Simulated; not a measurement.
# F6K2Ir, r2SCAN: a self-consistent calculation at fixed positions

Program: an electronic-structure code (development build), plane waves with its own PAW datasets. The cell is strained, with displaced atoms. It was generated, and needn't be a real material.

## Input

Lengths are in Å, energies in eV and positions fractional. Keys for the starting density, mixing and convergence are left out.

```yaml
crystal:
  lattice:
    - [5.619964, -0.056672, 0.011964]
    - [-2.859062, 4.903538, -0.068094]
    - [0.009611, -0.057619, 4.695255]
  atoms:
    - { symbol: F, position: [0.16739, 0.846219, 0.208022] }
    - { symbol: F, position: [0.155967, 0.301654, 0.231559] }
    - { symbol: F, position: [0.675403, 0.837802, 0.224049] }
    - { symbol: F, position: [0.849913, 0.172175, 0.786181] }
    - { symbol: F, position: [0.310633, 0.158938, 0.786131] }
    - { symbol: F, position: [0.837234, 0.674898, 0.780173] }
    - { symbol: K, position: [0.332357, 0.653787, 0.70659] }
    - { symbol: K, position: [0.662025, 0.338839, 0.304279] }
    - { symbol: Ir, position: [0.000564, 0.998533, 0.009707] }
kpoints:
  mp_grid: { grid: [4, 4, 4], shift: [0.5, 0.0, 0.5] }
magnetization:
  spin_polarized: false
scf:
  occupations: { method: fermi_dirac }
  lower_state_search: "off"
hamiltonian:
  pseudopotentials: { kind: paw }
  xc: r2scan
basis:
  ecutwfc: 500
```

## Result

- Free energy: -19895.6161 eV per cell, -2210.6240 eV per atom (its zero depends on the PAW datasets)
- Energy extrapolated to zero smearing: -19895.4940 eV per cell
- Valence electrons: 77
- k-points at the start of the run: 32
- Spin: not polarised

Electrons near each atom are the smooth valence density's integral over a sphere (radii in Å: F 0.96, K 1.40, Ir 1.40). The spheres may overlap, only waves up to 11 Å⁻¹ are summed, and the values aren't ionic charges.

| Atom | Electrons |
|---|---|
| F 1 | 6.82 |
| F 2 | 6.86 |
| F 3 | 6.80 |
| F 4 | 6.77 |
| F 5 | 6.82 |
| F 6 | 6.79 |
| K 7 | 7.82 |
| K 8 | 7.82 |
| Ir 9 | 17.51 |

Long-wave Fourier components of the smooth valence density, as the integral over the cell of the density times exp(-iG·r), in electrons:

| h k l | d, Å | Re | Im |
|---|---|---|---|
| 1 -1 0 | 4.911 | 16.1 | -0.29 |
| 0 1 0 | 4.873 | 14.3 | -0.73 |
| 1 0 0 | 4.826 | 14.9 | -0.58 |
| 0 0 1 | 4.694 | 16.5 | -0.70 |
| 0 1 -1 | 3.424 | 14.8 | 2.75 |
| 1 -1 1 | 3.421 | 12.5 | -1.65 |
| 1 0 -1 | 3.380 | 13.6 | -0.82 |
| 1 -1 -1 | 3.367 | 13.9 | 0.29 |
| 1 0 1 | 3.350 | 14.2 | -0.30 |
| 0 1 1 | 3.340 | 14.3 | -1.57 |
| 1 -2 0 | 2.837 | 8.42 | 0.43 |
| 2 -1 0 | 2.809 | 8.22 | -0.63 |
| 1 1 0 | 2.788 | 8.15 | -2.29 |
| 2 -2 0 | 2.455 | -10.3 | -0.08 |

This state isn't known to be the ground state.
